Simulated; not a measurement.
# Sr, r2SCAN: a self-consistent calculation at fixed positions

Program: an electronic-structure code (development build), plane waves with its own PAW datasets. The cell is a known structure type with other elements put in, at an estimated volume. It was generated, and needn't be a real material.

## Input

Lengths are in Å, energies in eV and positions fractional. Keys for the starting density, mixing and convergence are left out.

```yaml
crystal:
  lattice:
    - [-2.38088, 2.38088, 2.38088]
    - [2.38088, -2.38088, 2.38088]
    - [2.38088, 2.38088, -2.38088]
  atoms:
    - { symbol: Sr, position: [0.0, 0.0, 0.0] }
kpoints:
  mp_grid: { grid: [5, 5, 5], shift: [0.5, 0.5, 0.5] }
magnetization:
  spin_polarized: false
scf:
  occupations: { method: fermi_dirac }
  lower_state_search: "off"
hamiltonian:
  pseudopotentials: { kind: paw }
  xc: r2scan
basis:
  ecutwfc: 500
```

## Result

- Free energy: -3555.1354 eV per cell, -3555.1354 eV per atom (its zero depends on the PAW datasets)
- Energy extrapolated to zero smearing: -3555.1112 eV per cell
- Valence electrons: 10
- k-points at the start of the run: 10
- Spin: not polarised

Electrons near each atom are the smooth valence density's integral over a sphere (radii in Å: Sr 1.40). The spheres may overlap, only waves up to 11 Å⁻¹ are summed, and the values aren't ionic charges.

| Atom | Electrons |
|---|---|
| Sr 1 | 7.95 |

Long-wave Fourier components of the smooth valence density, as its integral over the cell times exp(-iG·r), in electrons:

| h k l | d, Å | Re | Im |
|---|---|---|---|
| 0 0 1 | 3.367 | 5.14 | 0.00 |
| 0 1 0 | 3.367 | 5.14 | 0.00 |
| 0 1 -1 | 3.367 | 5.14 | 0.00 |
| 1 0 0 | 3.367 | 5.14 | 0.00 |
| 1 0 -1 | 3.367 | 5.14 | 0.00 |
| 1 -1 0 | 3.367 | 5.14 | 0.00 |
| 1 1 -1 | 2.381 | 3.43 | 0.00 |
| 1 -1 1 | 2.381 | 3.43 | 0.00 |
| 1 -1 -1 | 2.381 | 3.43 | 0.00 |
| 0 1 1 | 1.944 | 2.19 | 0.00 |
| 0 1 -2 | 1.944 | 2.19 | 0.00 |
| 0 2 -1 | 1.944 | 2.19 | 0.00 |
| 1 0 1 | 1.944 | 2.19 | 0.00 |
| 1 0 -2 | 1.944 | 2.19 | 0.00 |

This state isn't known to be the ground state.
